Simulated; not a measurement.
# O4F4Sb4, PBE: a self-consistent calculation at fixed positions

Program: an electronic-structure code (development build), plane waves with its own PAW datasets. The cell is strained, with displaced atoms. It was generated, and needn't be a real material.

## Input

Lengths are in Å, energies in eV and positions fractional. Keys for the starting density, mixing and convergence are left out.

```yaml
crystal:
  lattice:
    - [8.992219, -0.045802, -0.040037]
    - [-0.021159, 4.030009, -0.046629]
    - [-0.024741, -0.062373, 5.551083]
  atoms:
    - { symbol: O, position: [0.047382, 0.670235, 0.080764] }
    - { symbol: O, position: [0.449654, 0.288563, 0.568278] }
    - { symbol: O, position: [0.532366, 0.747457, 0.358029] }
    - { symbol: O, position: [0.92877, 0.209625, 0.883699] }
    - { symbol: F, position: [0.238151, 0.297242, 0.050824] }
    - { symbol: F, position: [0.233021, 0.747332, 0.535936] }
    - { symbol: F, position: [0.780296, 0.196132, 0.495419] }
    - { symbol: F, position: [0.727532, 0.760445, 0.981573] }
    - { symbol: Sb, position: [0.077034, 0.231163, 0.193409] }
    - { symbol: Sb, position: [0.471599, 0.762924, 0.729774] }
    - { symbol: Sb, position: [0.567429, 0.200735, 0.307098] }
    - { symbol: Sb, position: [0.91713, 0.733936, 0.796932] }
kpoints:
  mp_grid: { grid: [2, 5, 3], shift: [0.0, 0.0, 0.5] }
magnetization:
  spin_polarized: false
scf:
  occupations: { method: fermi_dirac }
  lower_state_search: "off"
hamiltonian:
  pseudopotentials: { kind: paw }
  xc: pbe
basis:
  ecutwfc: 420
```

## Result

- Free energy: -31436.3804 eV per cell, -2619.6984 eV per atom (its zero depends on the PAW datasets)
- Energy extrapolated to zero smearing: -31436.3795 eV per cell
- Valence electrons: 112
- k-points at the start of the run: 16
- Spin: not polarised

Electrons near each atom are the smooth valence density's integral over a sphere (radii in Å: O 0.95, F 0.96, Sb 1.40). The spheres may overlap, only waves up to 11 Å⁻¹ are summed, and the values aren't ionic charges.

| Atom | Electrons |
|---|---|
| O 1 | 5.85 |
| O 2 | 5.82 |
| O 3 | 5.80 |
| O 4 | 5.77 |
| F 5 | 6.91 |
| F 6 | 6.60 |
| F 7 | 6.65 |
| F 8 | 6.71 |
| Sb 9 | 14.09 |
| Sb 10 | 12.87 |
| Sb 11 | 13.71 |
| Sb 12 | 13.43 |

Long-wave Fourier components of the smooth valence density, as its integral over the cell times exp(-iG·r), in electrons:

| h k l | d, Å | Re | Im |
|---|---|---|---|
| 1 0 0 | 8.992 | -0.61 | 3.71 |
| 0 0 1 | 5.550 | 2.07 | -0.21 |
| 1 0 -1 | 4.742 | 31.0 | -1.39 |
| 1 0 1 | 4.704 | 19.2 | 1.22 |
| 2 0 0 | 4.496 | 22.6 | -3.54 |
| 0 1 0 | 4.029 | 2.35 | 0.72 |
| 1 -1 0 | 3.691 | -0.12 | 9.22 |
| 1 1 0 | 3.663 | -6.25 | 2.43 |
| 2 0 -1 | 3.509 | 31.7 | -3.41 |
| 2 0 1 | 3.478 | -32.8 | -2.03 |
| 0 1 -1 | 3.296 | 24.4 | 4.99 |
| 0 1 1 | 3.226 | -32.0 | 1.13 |
| 1 -1 1 | 3.098 | 20.4 | 4.60 |
| 1 1 -1 | 3.092 | -24.0 | -6.27 |

This state isn't known to be the ground state.
